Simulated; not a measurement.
# F6Rb2Ca2, BLYP: a self-consistent calculation at fixed positions

Program: an electronic-structure code (development build), plane waves with its own PAW datasets. The cell is strained, with displaced atoms. It was generated, and needn't be a real material.

## Input

Lengths are in Å, energies in eV and positions fractional. Keys for the starting density, mixing and convergence are left out.

```yaml
crystal:
  lattice:
    - [9.164236, -0.161373, -0.093016]
    - [-0.080686, 4.40334, -0.05304]
    - [-0.046508, -0.05304, 4.645789]
  atoms:
    - { symbol: F, position: [0.000978, 0.479951, 0.515573] }
    - { symbol: F, position: [0.494888, 0.48961, 0.492844] }
    - { symbol: F, position: [0.248135, 0.987202, 0.527159] }
    - { symbol: F, position: [0.751385, 0.011059, 0.512885] }
    - { symbol: F, position: [0.254137, 0.512809, 0.006355] }
    - { symbol: F, position: [0.743233, 0.494015, 0.009578] }
    - { symbol: Rb, position: [0.004192, 0.00691, 0.011872] }
    - { symbol: Rb, position: [0.496058, 0.007402, 0.978323] }
    - { symbol: Ca, position: [0.247719, 0.506374, 0.509701] }
    - { symbol: Ca, position: [0.751984, 0.483646, 0.494111] }
kpoints:
  mp_grid: { grid: [2, 4, 4], shift: [0.5, 0.5, 0.0] }
magnetization:
  spin_polarized: false
scf:
  occupations: { method: fermi_dirac }
  lower_state_search: "off"
hamiltonian:
  pseudopotentials: { kind: paw }
  xc: blyp
basis:
  ecutwfc: 420
```

## Result

- Free energy: -15088.2883 eV per cell, -1508.8288 eV per atom (its zero depends on the PAW datasets)
- Energy extrapolated to zero smearing: -15088.2883 eV per cell
- Valence electrons: 80
- k-points at the start of the run: 16
- Spin: not polarised

Electrons near each atom are the smooth valence density's integral over a sphere (radii in Å: F 0.96, Rb 1.40, Ca 1.40). The spheres may overlap, only waves up to 11 Å⁻¹ are summed, and the values aren't ionic charges.

| Atom | Electrons |
|---|---|
| F 1 | 6.70 |
| F 2 | 6.70 |
| F 3 | 6.72 |
| F 4 | 6.72 |
| F 5 | 6.70 |
| F 6 | 6.70 |
| Rb 7 | 7.43 |
| Rb 8 | 7.43 |
| Ca 9 | 8.65 |
| Ca 10 | 8.63 |

Long-wave Fourier components of the smooth valence density, as the integral over the cell of the density times exp(-iG·r), in electrons:

| h k l | d, Å | Re | Im |
|---|---|---|---|
| 1 0 0 | 9.158 | -0.12 | -0.68 |
| 0 0 1 | 4.644 | -15.3 | 1.89 |
| 2 0 0 | 4.579 | -15.4 | 0.04 |
| 0 1 0 | 4.400 | -15.2 | -1.87 |
| 1 0 -1 | 4.177 | -2.09 | 0.12 |
| 1 0 1 | 4.108 | 0.68 | -0.38 |
| 1 -1 0 | 4.024 | -2.22 | 0.35 |
| 1 1 0 | 3.911 | 3.02 | -0.38 |
| 2 0 -1 | 3.295 | 9.69 | -0.02 |
| 0 1 -1 | 3.233 | 9.51 | -0.61 |
| 2 -1 0 | 3.232 | 9.51 | 1.32 |
| 2 0 1 | 3.227 | 9.41 | -0.89 |
| 0 1 1 | 3.157 | 9.19 | 3.09 |
| 2 1 0 | 3.117 | 9.08 | -1.56 |

This state isn't known to be the ground state.
